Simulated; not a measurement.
# Ca16O16, r2SCAN +U: a self-consistent calculation at fixed positions

Program: an electronic-structure code (development build), plane waves with its own PAW datasets. The cell is a crystal's, with a point defect. It was generated, and needn't be a real material.

## Input

Lengths are in Å, energies in eV and positions fractional. Keys for the starting density, mixing and convergence are left out.

```yaml
crystal:
  lattice:
    - [-4.77994838, 4.77994838, 4.77994838]
    - [4.77994838, -4.77994838, 4.77994838]
    - [4.77994838, 4.77994838, -4.77994838]
  atoms:
    - { symbol: Ca, position: [0.991762519, 0.991762519, 0.0] }
    - { symbol: Ca, position: [0.991762519, 0.25, 0.741762519] }
    - { symbol: Ca, position: [0.0, 0.5, 0.5] }
    - { symbol: Ca, position: [0.0, 0.75, 0.25] }
    - { symbol: Ca, position: [0.25, 0.991762519, 0.741762519] }
    - { symbol: Ca, position: [0.25, 0.25, 0.5] }
    - { symbol: Ca, position: [0.25, 0.508237481, 0.258237481] }
    - { symbol: Ca, position: [0.25, 0.75, 0.0] }
    - { symbol: Ca, position: [0.5, 0.0, 0.5] }
    - { symbol: Ca, position: [0.508237481, 0.25, 0.258237481] }
    - { symbol: Ca, position: [0.508237481, 0.508237481, 0.0] }
    - { symbol: Ca, position: [0.5, 0.75, 0.75] }
    - { symbol: Ca, position: [0.75, 0.0, 0.25] }
    - { symbol: Ca, position: [0.75, 0.25, 0.0] }
    - { symbol: Ca, position: [0.75, 0.5, 0.75] }
    - { symbol: Ca, position: [0.75, 0.75, 0.5] }
    - { symbol: O, position: [0.5, 0.5, 0.5] }
    - { symbol: O, position: [0.5, 0.75, 0.25] }
    - { symbol: O, position: [0.5, 0.0, 0.0] }
    - { symbol: O, position: [0.5, 0.25, 0.75] }
    - { symbol: O, position: [0.75, 0.5, 0.25] }
    - { symbol: O, position: [0.75, 0.75, 0.0] }
    - { symbol: O, position: [0.75, 0.0, 0.75] }
    - { symbol: O, position: [0.75, 0.25, 0.5] }
    - { symbol: O, position: [0.0, 0.5, 0.0] }
    - { symbol: O, position: [0.0, 0.75, 0.75] }
    - { symbol: O, position: [0.0, 0.0, 0.5] }
    - { symbol: O, position: [0.0, 0.25, 0.25] }
    - { symbol: O, position: [0.25, 0.5, 0.75] }
    - { symbol: O, position: [0.25, 0.75, 0.5] }
    - { symbol: O, position: [0.25, 0.0, 0.25] }
    - { symbol: O, position: [0.25, 0.25, 0.0] }
kpoints:
  mp_grid: { grid: [3, 3, 3], shift: [0.0, 0.0, 0.0] }
magnetization:
  spin_polarized: true
  initial_magnetization: 1.0
scf:
  occupations: { method: gaussian, width: 0.0227 }
hamiltonian:
  pseudopotentials: { kind: paw }
  xc: r2scan
  hubbard:
    projectors: all-electron-ortho-atomic
    sites: [{ species: O, l: p, u_eff: 6.05 }]
basis:
  ecutwfc: 500
total_charge: 1
```

## Result

- Free energy: -38291.9117 eV per cell, -1196.6222 eV per atom (its zero depends on the PAW datasets)
- Energy extrapolated to zero smearing: -38291.9117 eV per cell
- Valence electrons: 255
- k-points at the start of the run: 14 (the crystal's symmetry wasn't imposed)
- Spin: collinear

Electrons near each atom are the smooth valence density's integral over a sphere (radii in Å: Ca 1.40, O 0.95). The spheres may overlap, only waves up to 11 Å⁻¹ are summed, and the values aren't ionic charges. The spin moments are the program's own, from other spheres that don't overlap.

| Atom | Electrons | Spin moment, μB |
|---|---|---|
| Ca 1 | 8.60 | 0.00 |
| Ca 2 | 8.59 | 0.00 |
| Ca 3 | 8.60 | 0.00 |
| Ca 4 | 8.60 | 0.00 |
| Ca 5 | 8.59 | 0.00 |
| Ca 6 | 8.60 | 0.00 |
| Ca 7 | 8.59 | 0.00 |
| Ca 8 | 8.60 | 0.00 |
| Ca 9 | 8.60 | 0.00 |
| Ca 10 | 8.59 | 0.00 |
| Ca 11 | 8.60 | 0.00 |
| Ca 12 | 8.60 | 0.00 |
| Ca 13 | 8.60 | 0.00 |
| Ca 14 | 8.60 | 0.00 |
| Ca 15 | 8.60 | 0.00 |
| Ca 16 | 8.60 | 0.00 |
| O 17 | 5.78 | 0.01 |
| O 18 | 5.78 | 0.00 |
| O 19 | 5.78 | 0.00 |
| O 20 | 5.78 | 0.00 |
| O 21 | 5.78 | 0.00 |
| O 22 | 5.80 | 0.00 |
| O 23 | 5.78 | 0.00 |
| O 24 | 5.80 | 0.01 |
| O 25 | 5.78 | 0.00 |
| O 26 | 5.78 | 0.00 |
| O 27 | 5.78 | 0.01 |
| O 28 | 5.78 | 0.00 |
| O 29 | 5.78 | 0.00 |
| O 30 | 5.80 | 0.01 |
| O 31 | 5.78 | 0.00 |
| O 32 | 5.50 | 0.88 |

Long-wave Fourier components of the smooth valence density, as its integral over the cell times exp(-iG·r), in electrons:

| h k l | d, Å | Re | Im |
|---|---|---|---|
| 0 0 1 | 6.760 | -2.03 | 0.00 |
| 0 1 0 | 6.760 | 0.00 | 2.08 |
| 0 1 -1 | 6.760 | 0.00 | 2.08 |
| 1 0 0 | 6.760 | 0.00 | 2.08 |
| 1 0 -1 | 6.760 | 0.00 | 2.08 |
| 1 -1 0 | 6.760 | -2.09 | 0.00 |
| 1 1 -1 | 4.780 | 0.44 | 0.00 |
| 1 -1 1 | 4.780 | -0.35 | 0.00 |
| 1 -1 -1 | 4.780 | -0.35 | 0.00 |
| 0 1 1 | 3.903 | 0.00 | 1.60 |
| 0 1 -2 | 3.903 | 0.00 | 1.60 |
| 0 2 -1 | 3.903 | 1.74 | 0.00 |
| 1 0 1 | 3.903 | 0.00 | 1.60 |
| 1 0 -2 | 3.903 | 0.00 | 1.60 |

This state isn't known to be the ground state.
